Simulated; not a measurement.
# Fe2O2Cl2, r2SCAN +U: a self-consistent calculation at fixed positions

Program: an electronic-structure code (development build), plane waves with its own PAW datasets. The cell matches entry 9009191 of the Crystallography Open Database, at 0.997 times its volume per atom.

## Input

Lengths are in Å, energies in eV and positions fractional. Keys for the starting density, mixing and convergence are left out.

```yaml
crystal:
  lattice:
    - [3.74560752, 0.0, 0.0]
    - [0.0, 3.29613462, 0.0]
    - [0.0, 0.0, 7.64103934]
  atoms:
    - { symbol: Fe, position: [0.0, 0.5, 0.097] }
    - { symbol: Fe, position: [0.5, 0.0, 0.903] }
    - { symbol: O, position: [0.0, 0.0, 0.917] }
    - { symbol: O, position: [0.5, 0.5, 0.083] }
    - { symbol: Cl, position: [0.0, 0.0, 0.305] }
    - { symbol: Cl, position: [0.5, 0.5, 0.695] }
kpoints:
  mp_grid: { grid: [5, 6, 3], shift: [0.0, 0.5, 0.0] }
magnetization:
  spin_polarized: true
scf:
  occupations: { method: fermi_dirac }
hamiltonian:
  pseudopotentials: { kind: paw }
  xc: r2scan
  hubbard: { projectors: atomic, sites: [{ species: Fe, l: d, u_eff: 4.08 }] }
basis:
  ecutwfc: 500
```

## Result

- Free energy: -12274.4713 eV per cell, -2045.7452 eV per atom (its zero depends on the PAW datasets)
- Energy extrapolated to zero smearing: -12274.4711 eV per cell
- Valence electrons: 58
- k-points at the start of the run: 45 (the crystal's symmetry wasn't imposed)
- Spin: collinear
- Total spin moment of the cell: about -10.0 μB

Electrons near each atom are the smooth valence density's integral over a sphere (radii in Å: Fe 1.40, O 0.95, Cl 1.28). The spheres may overlap, only waves up to 11 Å⁻¹ are summed, and the values aren't ionic charges. The spin moments are the program's own, from other spheres that don't overlap.

| Atom | Electrons | Spin moment, μB |
|---|---|---|
| Fe 1 | 15.96 | -3.84 |
| Fe 2 | 15.96 | -3.84 |
| O 3 | 5.83 | -0.40 |
| O 4 | 5.83 | -0.40 |
| Cl 5 | 6.32 | -0.22 |
| Cl 6 | 6.32 | -0.22 |

Long-wave Fourier components of the smooth valence density, as its integral over the cell times exp(-iG·r), in electrons:

| h k l | d, Å | Re | Im |
|---|---|---|---|
| 0 0 1 | 7.641 | 30.0 | 0.00 |
| 0 0 2 | 3.821 | 6.52 | 0.00 |
| 1 0 1 | 3.363 | 0.00 | -16.3 |
| 1 0 -1 | 3.363 | 0.00 | 16.3 |
| 0 1 1 | 3.026 | 0.00 | 10.6 |
| 0 1 -1 | 3.026 | 0.00 | -10.6 |
| 1 0 2 | 2.675 | 0.00 | -8.82 |
| 1 0 -2 | 2.675 | 0.00 | 8.82 |
| 0 0 3 | 2.547 | -0.59 | 0.00 |
| 0 1 2 | 2.496 | 0.00 | 28.7 |
| 0 1 -2 | 2.496 | 0.00 | -28.7 |
| 1 1 0 | 2.474 | -6.92 | 0.00 |
| 1 -1 0 | 2.474 | -6.92 | 0.00 |
| 1 1 1 | 2.354 | -10.6 | 0.00 |

This state isn't known to be the ground state.
